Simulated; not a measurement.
# K2NaF6Ir, r2SCAN with spin-orbit coupling: a self-consistent calculation at fixed positions

Program: an electronic-structure code (development build), plane waves with its own PAW datasets. The cell is a known structure type with other elements put in, then strained and with its atoms displaced. It was generated, and needn't be a real material.

## Input

Lengths are in Å, energies in eV and positions fractional. Keys for the starting density, mixing and convergence are left out.

```yaml
crystal:
  lattice:
    - [0.00986, 4.357238, 4.357577]
    - [4.336686, 0.013328, 4.354109]
    - [4.351218, 4.368302, -0.001203]
  atoms:
    - { symbol: K, position: [0.247692, 0.254321, 0.249063] }
    - { symbol: K, position: [0.762464, 0.748057, 0.745307] }
    - { symbol: Na, position: [0.497229, 0.500607, 0.497899] }
    - { symbol: F, position: [0.771231, 0.236219, 0.236678] }
    - { symbol: F, position: [0.238535, 0.76707, 0.240215] }
    - { symbol: F, position: [0.244093, 0.755881, 0.756182] }
    - { symbol: F, position: [0.76727, 0.236656, 0.756533] }
    - { symbol: F, position: [0.233024, 0.239124, 0.76174] }
    - { symbol: F, position: [0.750575, 0.768417, 0.240509] }
    - { symbol: Ir, position: [0.000632, 0.996631, 0.001247] }
kpoints:
  mp_grid: { grid: [4, 4, 4], shift: [0.0, 0.0, 0.0] }
magnetization:
  noncollinear: true
  spin_orbit: true
scf:
  occupations: { method: methfessel_paxton, width: 0.1028 }
hamiltonian:
  pseudopotentials: { kind: paw_fr }
  xc: r2scan
basis:
  ecutwfc: 500
```

## Result

- Free energy: -21362.3614 eV per cell, -2136.2361 eV per atom (its zero depends on the PAW datasets)
- Energy extrapolated to zero smearing: -21362.3614 eV per cell
- Valence electrons: 86
- k-points at the start of the run: 36
- Spin: spinor wavefunctions, with every site's spin moment under 0.01 μB

Electrons near each atom are the smooth valence density's integral over a sphere (radii in Å: K 1.40, Na 1.40, F 0.96, Ir 1.40). The spheres may overlap, only waves up to 11 Å⁻¹ are summed, and the values aren't ionic charges.

| Atom | Electrons |
|---|---|
| K 1 | 7.78 |
| K 2 | 7.78 |
| Na 3 | 8.42 |
| F 4 | 6.71 |
| F 5 | 6.71 |
| F 6 | 6.70 |
| F 7 | 6.71 |
| F 8 | 6.71 |
| F 9 | 6.71 |
| Ir 10 | 15.81 |

Long-wave Fourier components of the smooth valence density, as its integral over the cell times exp(-iG·r), in electrons:

| h k l | d, Å | Re | Im |
|---|---|---|---|
| 0 0 1 | 5.034 | 7.94 | -0.18 |
| 1 1 1 | 5.032 | 7.71 | -0.05 |
| 1 0 0 | 5.017 | 9.41 | -0.25 |
| 0 1 0 | 5.011 | 8.74 | 0.31 |
| 1 1 0 | 4.356 | 20.0 | -0.19 |
| 1 0 1 | 4.356 | 20.0 | 0.60 |
| 0 1 1 | 4.339 | 20.0 | -0.90 |
| 1 1 2 | 3.083 | 16.0 | 0.27 |
| 2 1 1 | 3.081 | 16.1 | -1.13 |
| 0 1 -1 | 3.079 | 16.1 | 0.38 |
| 1 0 -1 | 3.076 | 16.1 | -0.63 |
| 1 2 1 | 3.073 | 16.0 | -0.42 |
| 1 -1 0 | 3.066 | 16.1 | 1.36 |
| 2 1 2 | 2.630 | 1.68 | -0.30 |

This state isn't known to be the ground state.
